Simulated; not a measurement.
# Ta2Au2La2, HSE06: a self-consistent calculation at fixed positions

Program: an electronic-structure code (development build), plane waves with its own PAW datasets. The cell is a known structure type with other elements put in, at an estimated volume. It was generated, and needn't be a real material.

## Input

Lengths are in Å, energies in eV and positions fractional. Keys for the starting density, mixing and convergence are left out.

```yaml
crystal:
  lattice:
    - [4.396726, 0.0, 0.0]
    - [-2.198363, 3.807679, 0.0]
    - [0.0, 0.0, 8.151292]
  atoms:
    - { symbol: Ta, position: [0.3333, 0.6667, 0.75] }
    - { symbol: Ta, position: [0.6666, 0.3333, 0.25] }
    - { symbol: Au, position: [0.3333, 0.6667, 0.25] }
    - { symbol: Au, position: [0.6666, 0.3333, 0.75] }
    - { symbol: La, position: [0.0, 0.0, 0.0] }
    - { symbol: La, position: [0.0, 0.0, 0.5] }
kpoints:
  mp_grid: { grid: [3, 3, 1], shift: [0, 0, 0] }
magnetization:
  spin_polarized: false
scf:
  occupations: { method: fermi_dirac, width: 0.0236 }
hamiltonian:
  pseudopotentials: { kind: paw }
  xc: hse06
basis:
  ecutwfc: 420
```

## Result

The hybrid ran on the mesh above. Its free energy and density were then corrected to a 5×5×3 mesh, by adding the change that a PBE run showed between the two meshes.

- Free energy: -58676.8873 eV per cell, -9779.4812 eV per atom (its zero depends on the PAW datasets)
- Valence electrons: 86
- k-points at the start of the run: 4
- Spin: not polarised

Electrons near each atom are the smooth valence density's integral over a sphere (radii in Å: Ta 1.40, Au 1.40, La 1.40). The spheres may overlap, only waves up to 11 Å⁻¹ are summed, and the values aren't ionic charges.

| Atom | Electrons |
|---|---|
| Ta 1 | 11.34 |
| Ta 2 | 11.34 |
| Au 3 | 18.30 |
| Au 4 | 18.30 |
| La 5 | 8.29 |
| La 6 | 8.29 |

Long-wave Fourier components of the smooth valence density, as its integral over the cell times exp(-iG·r), in electrons:

| h k l | d, Å | Re | Im |
|---|---|---|---|
| 0 0 2 | 4.076 | -34.1 | 0.00 |
| 0 1 0 | 3.808 | -10.9 | 0.00 |
| 1 0 0 | 3.808 | -10.9 | -0.01 |
| 1 -1 0 | 3.808 | -10.9 | -0.01 |
| 0 1 1 | 3.450 | 9.54 | 0.00 |
| 0 1 -1 | 3.450 | -9.54 | 0.00 |
| 1 0 1 | 3.450 | -9.57 | 0.00 |
| 1 0 -1 | 3.450 | 9.57 | 0.00 |
| 1 -1 1 | 3.450 | 9.57 | 0.00 |
| 1 -1 -1 | 3.450 | -9.57 | 0.00 |
| 0 1 2 | 2.782 | 23.6 | 0.00 |
| 0 1 -2 | 2.782 | 23.6 | 0.00 |
| 1 0 2 | 2.782 | 23.5 | 0.01 |
| 1 0 -2 | 2.782 | 23.5 | 0.01 |

This state isn't known to be the ground state.
